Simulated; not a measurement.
# Ru2O6Y2, PBE +U: a self-consistent calculation at fixed positions

Program: an electronic-structure code (development build), plane waves with its own PAW datasets. The cell is a known structure type with other elements put in, at an estimated volume. It was generated, and needn't be a real material.

## Input

Lengths are in Å, energies in eV and positions fractional. Keys for the starting density, mixing and convergence are left out.

```yaml
crystal:
  lattice:
    - [4.02589399, 0.0, 0.0]
    - [0.0, 4.02589399, 0.0]
    - [0.0, 0.0, 8.05178798]
  atoms:
    - { symbol: Ru, position: [0.0, 0.0, 0.0], spin: 5.0 }
    - { symbol: Ru, position: [0.0, 0.0, 0.5], spin: 5.0 }
    - { symbol: O, position: [0.5, 0.0, 0.0] }
    - { symbol: O, position: [0.5, 0.0, 0.5] }
    - { symbol: O, position: [0.0, 0.5, 0.0] }
    - { symbol: O, position: [0.0, 0.5, 0.5] }
    - { symbol: O, position: [0.0, 0.0, 0.25] }
    - { symbol: O, position: [0.0, 0.0, 0.75] }
    - { symbol: "Y", position: [0.5, 0.5, 0.25] }
    - { symbol: "Y", position: [0.5, 0.5, 0.75] }
kpoints:
  mp_grid: { grid: [5, 5, 3], shift: [0.0, 0.0, 0.5] }
magnetization:
  spin_polarized: true
scf:
  occupations: { method: fermi_dirac }
hamiltonian:
  pseudopotentials: { kind: paw }
  xc: pbe
  hubbard:
    projectors: all-electron-ortho-atomic
    sites: [{ species: Ru, l: d, u_eff: 2.58 }]
basis:
  ecutwfc: 420
```

## Result

- Free energy: -22856.9610 eV per cell, -2285.6961 eV per atom (its zero depends on the PAW datasets)
- Energy extrapolated to zero smearing: -22856.9117 eV per cell
- Valence electrons: 90
- k-points at the start of the run: 38 (the crystal's symmetry wasn't imposed)
- Spin: collinear
- Total spin moment of the cell: about 2.0 μB

Electrons near each atom are the smooth valence density's integral over a sphere (radii in Å: Ru 1.40, O 0.95, Y 1.40). The spheres may overlap, only waves up to 11 Å⁻¹ are summed, and the values aren't ionic charges. The spin moments are the program's own, from other spheres that don't overlap.

| Atom | Electrons | Spin moment, μB |
|---|---|---|
| Ru 1 | 15.68 | 0.58 |
| Ru 2 | 15.68 | 0.58 |
| O 3 | 5.67 | 0.06 |
| O 4 | 5.67 | 0.06 |
| O 5 | 5.67 | 0.06 |
| O 6 | 5.67 | 0.06 |
| O 7 | 5.67 | 0.06 |
| O 8 | 5.67 | 0.06 |
| Y 9 | 8.49 | 0.00 |
| Y 10 | 8.49 | 0.00 |

Long-wave Fourier components of the smooth valence density, as the integral over the cell of the density times exp(-iG·r), in electrons:

| h k l | d, Å | Re | Im |
|---|---|---|---|
| 0 0 2 | 4.026 | 20.3 | 0.00 |
| 0 1 0 | 4.026 | 20.4 | 0.00 |
| 1 0 0 | 4.026 | 20.4 | 0.00 |
| 0 1 2 | 2.847 | 19.3 | 0.00 |
| 0 1 -2 | 2.847 | 19.1 | 0.00 |
| 1 0 2 | 2.847 | 19.3 | 0.00 |
| 1 0 -2 | 2.847 | 19.1 | 0.00 |
| 1 1 0 | 2.847 | 19.3 | 0.00 |
| 1 -1 0 | 2.847 | 19.1 | 0.00 |
| 1 1 2 | 2.324 | -14.5 | 0.00 |
| 1 1 -2 | 2.324 | -14.6 | 0.00 |
| 1 -1 2 | 2.324 | -14.6 | 0.00 |
| 1 -1 -2 | 2.324 | -14.6 | 0.00 |
| 0 0 4 | 2.013 | 35.4 | 0.00 |

This state isn't known to be the ground state.
